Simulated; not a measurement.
# Ga2Lu2Te2, PBE: a self-consistent calculation at fixed positions

Program: an electronic-structure code (development build), plane waves with its own PAW datasets. The cell is a known structure type with other elements put in, at an estimated volume. It was generated, and needn't be a real material.

## Input

Lengths are in Å, energies in eV and positions fractional. Keys for the starting density, mixing and convergence are left out.

```yaml
crystal:
  lattice:
    - [4.447178, 0.0, 0.0]
    - [-2.223589, 3.851375, 0.0]
    - [-2.223589, 1.283792, 9.185795]
  atoms:
    - { symbol: Ga, position: [0.3911, 0.6089, 0.1733] }
    - { symbol: Ga, position: [0.6089, 0.3911, 0.8267] }
    - { symbol: Lu, position: [0.5, 0.5, 0.5] }
    - { symbol: Te, position: [0.1673, 0.8327, 0.5019] }
    - { symbol: Te, position: [0.8327, 0.1673, 0.4981] }
    - { symbol: Lu, position: [0.0, 0.0, 0.0] }
kpoints:
  mp_grid: { grid: [5, 5, 2], shift: [0.5, 0.5, 0.0] }
magnetization:
  spin_polarized: false
scf:
  occupations: { method: fermi_dirac, width: 0.1029 }
  lower_state_search: "off"
hamiltonian:
  pseudopotentials: { kind: paw }
  xc: pbe
basis:
  ecutwfc: 420
```

## Result

- Free energy: -50982.8242 eV per cell, -8497.1374 eV per atom (its zero depends on the PAW datasets)
- Energy extrapolated to zero smearing: -50982.7247 eV per cell
- Valence electrons: 108
- k-points at the start of the run: 18
- Spin: not polarised

Electrons near each atom are the smooth valence density's integral over a sphere (radii in Å: Ga 1.40, Lu 1.40, Te 1.40). The spheres may overlap, only waves up to 11 Å⁻¹ are summed, and the values aren't ionic charges.

| Atom | Electrons |
|---|---|
| Ga 1 | 11.80 |
| Ga 2 | 11.80 |
| Lu 3 | 24.00 |
| Te 4 | 14.84 |
| Te 5 | 14.84 |
| Lu 6 | 22.75 |

Long-wave Fourier components of the smooth valence density, as its integral over the cell times exp(-iG·r), in electrons:

| h k l | d, Å | Re | Im |
|---|---|---|---|
| 0 0 1 | 9.186 | -18.5 | 0.00 |
| 0 0 2 | 4.593 | 54.0 | 0.00 |
| 1 0 0 | 3.814 | -4.91 | 0.00 |
| 1 -1 -1 | 3.814 | -4.94 | 0.00 |
| 0 1 0 | 3.814 | -4.91 | 0.00 |
| 1 0 -1 | 3.709 | 31.0 | 0.00 |
| 1 -1 0 | 3.709 | 31.0 | 0.00 |
| 0 1 1 | 3.709 | 31.0 | 0.00 |
| 1 0 1 | 3.362 | 8.94 | 0.00 |
| 1 -1 -2 | 3.362 | 8.92 | 0.00 |
| 0 1 -1 | 3.362 | 8.94 | 0.00 |
| 1 0 -2 | 3.157 | 27.7 | 0.00 |
| 1 -1 1 | 3.157 | 27.7 | 0.00 |
| 0 1 2 | 3.157 | 27.7 | 0.00 |

This state isn't known to be the ground state.
